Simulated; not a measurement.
# O6W2, PBE: a self-consistent calculation at fixed positions

Program: an electronic-structure code (development build), plane waves with its own PAW datasets. The cell is strained, with displaced atoms. It was generated, and needn't be a real material.

## Input

Lengths are in Å, energies in eV and positions fractional. Keys for the starting density, mixing and convergence are left out.

```yaml
crystal:
  lattice:
    - [5.62226792, -0.00368512, -0.00103425]
    - [-0.00368512, 5.61862438, -5.317e-05]
    - [-0.00069688, -3.582e-05, 3.78646354]
  atoms:
    - { symbol: O, position: [0.23317995, 0.23829356, 0.46343414] }
    - { symbol: O, position: [0.74782675, 0.74535903, 0.51430514] }
    - { symbol: W, position: [0.25987673, 0.26324378, 0.94297657] }
    - { symbol: W, position: [0.72494367, 0.7355743, 0.08064157] }
    - { symbol: O, position: [0.00769597, 0.99282188, 0.97986031] }
    - { symbol: O, position: [0.51396463, 0.01739135, 0.01110972] }
    - { symbol: O, position: [0.4993118, 0.50082277, 0.99389027] }
    - { symbol: O, position: [0.01573149, 0.50172068, 0.01529879] }
kpoints:
  mp_grid: { grid: [3, 3, 5], shift: [0.0, 0.5, 0.5] }
magnetization:
  spin_polarized: false
scf:
  occupations: { method: fermi_dirac, width: 0.02 }
  lower_state_search: "off"
hamiltonian:
  pseudopotentials: { kind: paw }
  xc: pbe
basis:
  ecutwfc: 420
```

## Result

- Free energy: -24174.5682 eV per cell, -3021.8210 eV per atom (its zero depends on the PAW datasets)
- Energy extrapolated to zero smearing: -24174.5682 eV per cell
- Valence electrons: 64
- k-points at the start of the run: 23
- Spin: not polarised

Electrons near each atom are the smooth valence density's integral over a sphere (radii in Å: O 0.95, W 1.40). The spheres may overlap, only waves up to 11 Å⁻¹ are summed, and the values aren't ionic charges.

| Atom | Electrons |
|---|---|
| O 1 | 5.80 |
| O 2 | 5.93 |
| W 3 | 13.12 |
| W 4 | 13.44 |
| O 5 | 5.56 |
| O 6 | 5.68 |
| O 7 | 5.82 |
| O 8 | 5.66 |

Long-wave Fourier components of the smooth valence density, as its integral over the cell times exp(-iG·r), in electrons:

| h k l | d, Å | Re | Im |
|---|---|---|---|
| 1 0 0 | 5.622 | -1.76 | -0.51 |
| 0 1 0 | 5.619 | -1.57 | -0.32 |
| 1 -1 0 | 3.977 | 28.1 | 0.82 |
| 1 1 0 | 3.972 | -27.6 | -0.51 |
| 0 0 1 | 3.787 | 25.9 | -1.90 |
| 1 0 -1 | 3.141 | -6.69 | -1.49 |
| 1 0 1 | 3.140 | 2.86 | -0.31 |
| 0 1 -1 | 3.140 | -6.14 | -1.30 |
| 0 1 1 | 3.140 | 3.31 | -0.20 |
| 2 0 0 | 2.811 | -4.28 | -4.26 |
| 0 2 0 | 2.809 | -4.44 | -1.64 |
| 1 -1 -1 | 2.743 | 2.97 | 0.51 |
| 1 -1 1 | 2.742 | 3.51 | 0.29 |
| 1 1 -1 | 2.741 | -1.85 | -1.15 |

This state isn't known to be the ground state.
